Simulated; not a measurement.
# La4S4O4, r2SCAN: a self-consistent calculation at fixed positions

Program: an electronic-structure code (development build), plane waves with its own PAW datasets. The cell matches entry 1000280 of the Crystallography Open Database, at 1.048 times its volume per atom.

## Input

Lengths are in Å, energies in eV and positions fractional. Keys for the starting density, mixing and convergence are left out.

```yaml
crystal:
  lattice:
    - [6.71149483, 3.01826816, 0.0]
    - [6.71149483, -3.01826816, 0.0]
    - [0.0, 0.0, -6.03145763]
  atoms:
    - { symbol: La, position: [0.3392, 0.3392, 0.0] }
    - { symbol: La, position: [0.1608, 0.1608, 0.5] }
    - { symbol: La, position: [0.6608, 0.6608, 0.0] }
    - { symbol: La, position: [0.8392, 0.8392, 0.5] }
    - { symbol: S, position: [0.375, 0.625, 0.6253] }
    - { symbol: S, position: [0.125, 0.875, 0.1253] }
    - { symbol: S, position: [0.625, 0.375, 0.3747] }
    - { symbol: S, position: [0.875, 0.125, 0.8747] }
    - { symbol: O, position: [0.4946, 0.0054, 0.75] }
    - { symbol: O, position: [0.0054, 0.4946, 0.25] }
    - { symbol: O, position: [0.5054, 0.9946, 0.25] }
    - { symbol: O, position: [0.9946, 0.5054, 0.75] }
kpoints:
  mp_grid: { grid: [3, 3, 3], shift: [0.0, 0.0, 0.5] }
magnetization:
  spin_polarized: false
scf:
  occupations: { method: fermi_dirac }
  lower_state_search: "off"
hamiltonian:
  pseudopotentials: { kind: paw }
  xc: r2scan
basis:
  ecutwfc: 500
```

## Result

- Free energy: -30980.5665 eV per cell, -2581.7139 eV per atom (its zero depends on the PAW datasets)
- Energy extrapolated to zero smearing: -30980.5665 eV per cell
- Valence electrons: 92
- k-points at the start of the run: 8
- Spin: not polarised

Electrons near each atom are the smooth valence density's integral over a sphere (radii in Å: La 1.40, S 1.32, O 0.95). The spheres may overlap, only waves up to 11 Å⁻¹ are summed, and the values aren't ionic charges.

| Atom | Electrons |
|---|---|
| La 1 | 8.15 |
| La 2 | 8.15 |
| La 3 | 8.15 |
| La 4 | 8.15 |
| S 5 | 5.38 |
| S 6 | 5.38 |
| S 7 | 5.38 |
| S 8 | 5.38 |
| O 9 | 5.70 |
| O 10 | 5.70 |
| O 11 | 5.70 |
| O 12 | 5.70 |

Long-wave Fourier components of the smooth valence density, as its integral over the cell times exp(-iG·r), in electrons:

| h k l | d, Å | Re | Im |
|---|---|---|---|
| 1 1 0 | 6.712 | -17.6 | 0.00 |
| 0 1 1 | 4.066 | -5.21 | 0.00 |
| 0 1 -1 | 4.066 | -5.21 | 0.00 |
| 1 0 1 | 4.066 | -5.21 | 0.00 |
| 1 0 -1 | 4.066 | -5.21 | 0.00 |
| 2 2 0 | 3.356 | 20.0 | 0.00 |
| 1 2 1 | 3.088 | 22.1 | 0.00 |
| 1 2 -1 | 3.088 | 22.1 | 0.00 |
| 2 1 1 | 3.088 | 22.1 | 0.00 |
| 2 1 -1 | 3.088 | 22.1 | 0.00 |
| 1 -1 0 | 3.018 | -2.39 | 0.00 |
| 0 0 2 | 3.016 | -2.49 | 0.00 |
| 0 2 0 | 2.753 | 11.2 | 0.00 |
| 2 0 0 | 2.753 | 11.2 | 0.00 |

This state isn't known to be the ground state.
